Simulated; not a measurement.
# CH4, PBE: a self-consistent calculation at fixed positions

Program: an electronic-structure code (development build), plane waves with its own PAW datasets. The system is an isolated atom, molecule or cluster in a periodic box.

## Input

Lengths are in Å, energies in eV and positions fractional. Keys for the starting density, mixing and convergence are left out.

```yaml
crystal:
  lattice:
    - [9.93055, 0.0, 0.0]
    - [0.0, 10.319005, 0.0]
    - [0.0, 0.0, 10.338795]
  atoms:
    - { symbol: C, position: [0.504327363, 0.499293337, 0.502828002] }
    - { symbol: H, position: [0.565051408, 0.582516917, 0.494395878] }
    - { symbol: H, position: [0.566186167, 0.417483083, 0.524965391] }
    - { symbol: H, position: [0.433813833, 0.514675146, 0.583316034] }
    - { symbol: H, position: [0.44608327, 0.486053567, 0.416683966] }
kpoints:
  mp_grid: { grid: [1, 1, 1], shift: [0.0, 0.0, 0.0] }
magnetization:
  spin_polarized: false
scf:
  occupations: { method: fermi_dirac, width: 0.0371 }
  lower_state_search: "off"
hamiltonian:
  pseudopotentials: { kind: paw }
  xc: pbe
basis:
  ecutwfc: 420
```

## Result

- Free energy: -315.6477 eV per cell, -63.1295 eV per atom (its zero depends on the PAW datasets)
- Energy extrapolated to zero smearing: -315.6477 eV per cell
- Valence electrons: 8
- k-points at the start of the run: 1
- Spin: not polarised

Electrons near each atom are the smooth valence density's integral over a sphere (radii in Å: C 1.06, H 0.66). The spheres may overlap, only waves up to 11 Å⁻¹ are summed, and the values aren't ionic charges.

| Atom | Electrons |
|---|---|
| C 1 | 4.68 |
| H 2 | 0.92 |
| H 3 | 0.90 |
| H 4 | 0.86 |
| H 5 | 0.89 |

Long-wave Fourier components of the smooth valence density, as its integral over the cell times exp(-iG·r), in electrons:

| h k l | d, Å | Re | Im |
|---|---|---|---|
| 0 0 1 | 10.339 | -7.41 | 0.18 |
| 0 1 0 | 10.319 | -7.42 | -0.01 |
| 1 0 0 | 9.931 | -7.37 | 0.17 |
| 0 1 1 | 7.304 | 6.89 | -0.15 |
| 0 1 -1 | 7.304 | 6.88 | 0.17 |
| 1 0 1 | 7.162 | 6.83 | -0.39 |
| 1 0 -1 | 7.162 | 6.84 | -0.08 |
| 1 1 0 | 7.155 | 6.85 | -0.06 |
| 1 -1 0 | 7.155 | 6.84 | -0.09 |
| 1 1 1 | 5.884 | -6.36 | 0.33 |
| 1 1 -1 | 5.884 | -6.36 | -0.06 |
| 1 -1 1 | 5.884 | -6.34 | 0.24 |
| 1 -1 -1 | 5.884 | -6.35 | 0.07 |
| 0 0 2 | 5.169 | 5.93 | -0.32 |

This state isn't known to be the ground state.
